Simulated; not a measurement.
# Mg2Sn2Sr, a composed functional: a self-consistent calculation at fixed positions

Program: an electronic-structure code (development build), plane waves with its own PAW datasets. The cell is a known structure type with other elements put in, at an estimated volume. It was generated, and needn't be a real material.

## Input

Lengths are in Å, energies in eV and positions fractional. Keys for the starting density, mixing and convergence are left out.

```yaml
crystal:
  lattice:
    - [4.622286, 0.0, 0.0]
    - [-2.311143, 4.003018, 0.0]
    - [0.0, 0.0, 7.700532]
  atoms:
    - { symbol: Mg, position: [0.3333, 0.6667, 0.6286] }
    - { symbol: Mg, position: [0.6667, 0.3333, 0.3714] }
    - { symbol: Sn, position: [0.3333, 0.6667, 0.2571] }
    - { symbol: Sn, position: [0.6667, 0.3333, 0.7429] }
    - { symbol: Sr, position: [0.0, 0.0, 0.0] }
kpoints:
  mp_grid: { grid: [3, 3, 1], shift: [0, 0, 0] }
magnetization:
  spin_polarized: false
scf:
  occupations: { method: cold, width: 0.0866 }
hamiltonian:
  pseudopotentials: { kind: paw }
  xc: { exchange: pbesol, correlation: pbesol, exx: { coeff: 0.209 } }
basis:
  ecutwfc: 420
```

## Result

The hybrid ran on the mesh above. Its free energy and density were then corrected to a 5×5×3 mesh, by adding the change that a PBEsol run showed between the two meshes.

- Free energy: -19278.7813 eV per cell, -3855.7563 eV per atom (its zero depends on the PAW datasets)
- Valence electrons: 58
- k-points at the start of the run: 4
- Spin: not polarised

Electrons near each atom are the smooth valence density's integral over a sphere (radii in Å: Mg 1.40, Sn 1.40, Sr 1.40). The spheres may overlap, only waves up to 11 Å⁻¹ are summed, and the values aren't ionic charges.

| Atom | Electrons |
|---|---|
| Mg 1 | 8.96 |
| Mg 2 | 8.96 |
| Sn 3 | 12.39 |
| Sn 4 | 12.39 |
| Sr 5 | 8.03 |

Long-wave Fourier components of the smooth valence density, as its integral over the cell times exp(-iG·r), in electrons:

| h k l | d, Å | Re | Im |
|---|---|---|---|
| 0 0 1 | 7.700 | -5.39 | 0.00 |
| 0 1 0 | 4.003 | -11.9 | 0.00 |
| 1 0 0 | 4.003 | -11.9 | 0.00 |
| 1 -1 0 | 4.003 | -12.0 | 0.00 |
| 0 0 2 | 3.850 | -14.3 | 0.00 |
| 0 1 1 | 3.552 | 17.8 | 0.00 |
| 0 1 -1 | 3.552 | 4.44 | 0.00 |
| 1 0 1 | 3.552 | 4.44 | 0.00 |
| 1 0 -1 | 3.552 | 17.8 | 0.00 |
| 1 -1 1 | 3.552 | 17.8 | 0.00 |
| 1 -1 -1 | 3.552 | 4.45 | 0.00 |
| 0 1 2 | 2.775 | 22.6 | 0.00 |
| 0 1 -2 | 2.775 | 1.39 | 0.00 |
| 1 0 2 | 2.775 | 1.39 | 0.00 |

This state isn't known to be the ground state.
